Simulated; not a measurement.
# Tb4Re8, r2SCAN: a self-consistent calculation at fixed positions

Program: an electronic-structure code (development build), plane waves with its own PAW datasets. The cell is a known structure type with other elements put in, then strained and with its atoms displaced. It was generated, and needn't be a real material.

## Input

Lengths are in Å, energies in eV and positions fractional. Keys for the starting density, mixing and convergence are left out.

```yaml
crystal:
  lattice:
    - [5.847058, -0.020942, 0.014631]
    - [-2.941665, 4.960467, 0.022705]
    - [0.023897, 0.056618, 9.590029]
  atoms:
    - { symbol: Tb, position: [0.278253, 0.633226, 0.076372] }
    - { symbol: Tb, position: [0.642397, 0.311219, 0.564219] }
    - { symbol: Tb, position: [0.399278, 0.644113, 0.448716] }
    - { symbol: Tb, position: [0.662238, 0.320653, 0.93919] }
    - { symbol: Re, position: [0.812587, 0.710067, 0.234698] }
    - { symbol: Re, position: [0.207159, 0.831192, 0.767566] }
    - { symbol: Re, position: [0.319586, 0.153968, 0.249864] }
    - { symbol: Re, position: [0.239592, 0.393238, 0.729892] }
    - { symbol: Re, position: [0.806067, 0.183323, 0.267784] }
    - { symbol: Re, position: [0.6739, 0.888579, 0.741556] }
    - { symbol: Re, position: [0.018736, 0.982759, 0.994243] }
    - { symbol: Re, position: [0.008567, 0.979223, 0.472676] }
kpoints:
  mp_grid: { grid: [4, 4, 2], shift: [0.0, 0.0, 0.0] }
magnetization:
  spin_polarized: false
scf:
  occupations: { method: cold, width: 0.1694 }
hamiltonian:
  pseudopotentials: { kind: paw }
  xc: r2scan
basis:
  ecutwfc: 500
```

## Result

- Free energy: -126845.1768 eV per cell, -10570.4314 eV per atom (its zero depends on the PAW datasets)
- Energy extrapolated to zero smearing: -126845.1712 eV per cell
- Valence electrons: 196
- k-points at the start of the run: 20
- Spin: not polarised

Electrons near each atom are the smooth valence density's integral over a sphere (radii in Å: Tb 1.40, Re 1.40). The spheres may overlap, only waves up to 11 Å⁻¹ are summed, and the values aren't ionic charges.

| Atom | Electrons |
|---|---|
| Tb 1 | 16.71 |
| Tb 2 | 16.77 |
| Tb 3 | 16.82 |
| Tb 4 | 16.70 |
| Re 5 | 13.48 |
| Re 6 | 13.44 |
| Re 7 | 13.43 |
| Re 8 | 13.39 |
| Re 9 | 13.35 |
| Re 10 | 13.42 |
| Re 11 | 13.34 |
| Re 12 | 13.40 |

Long-wave Fourier components of the smooth valence density, as its integral over the cell times exp(-iG·r), in electrons:

| h k l | d, Å | Re | Im |
|---|---|---|---|
| 0 0 1 | 9.589 | -1.94 | -2.19 |
| 1 -1 0 | 5.051 | 6.49 | 0.29 |
| 1 0 0 | 5.018 | -7.09 | -2.62 |
| 0 1 0 | 4.950 | 5.68 | -0.30 |
| 0 0 2 | 4.795 | -4.05 | -0.28 |
| 1 -1 -1 | 4.472 | -7.65 | 1.10 |
| 1 0 1 | 4.465 | 14.9 | -12.7 |
| 1 -1 1 | 4.465 | -10.9 | -17.1 |
| 1 0 -1 | 4.427 | 6.85 | 3.18 |
| 0 1 1 | 4.420 | 0.27 | 1.03 |
| 0 1 -1 | 4.377 | -0.68 | 3.93 |
| 1 0 2 | 3.485 | -8.61 | 2.51 |
| 1 -1 -2 | 3.480 | -4.35 | -10.4 |
| 1 -1 2 | 3.474 | 0.81 | -1.94 |

This state isn't known to be the ground state.
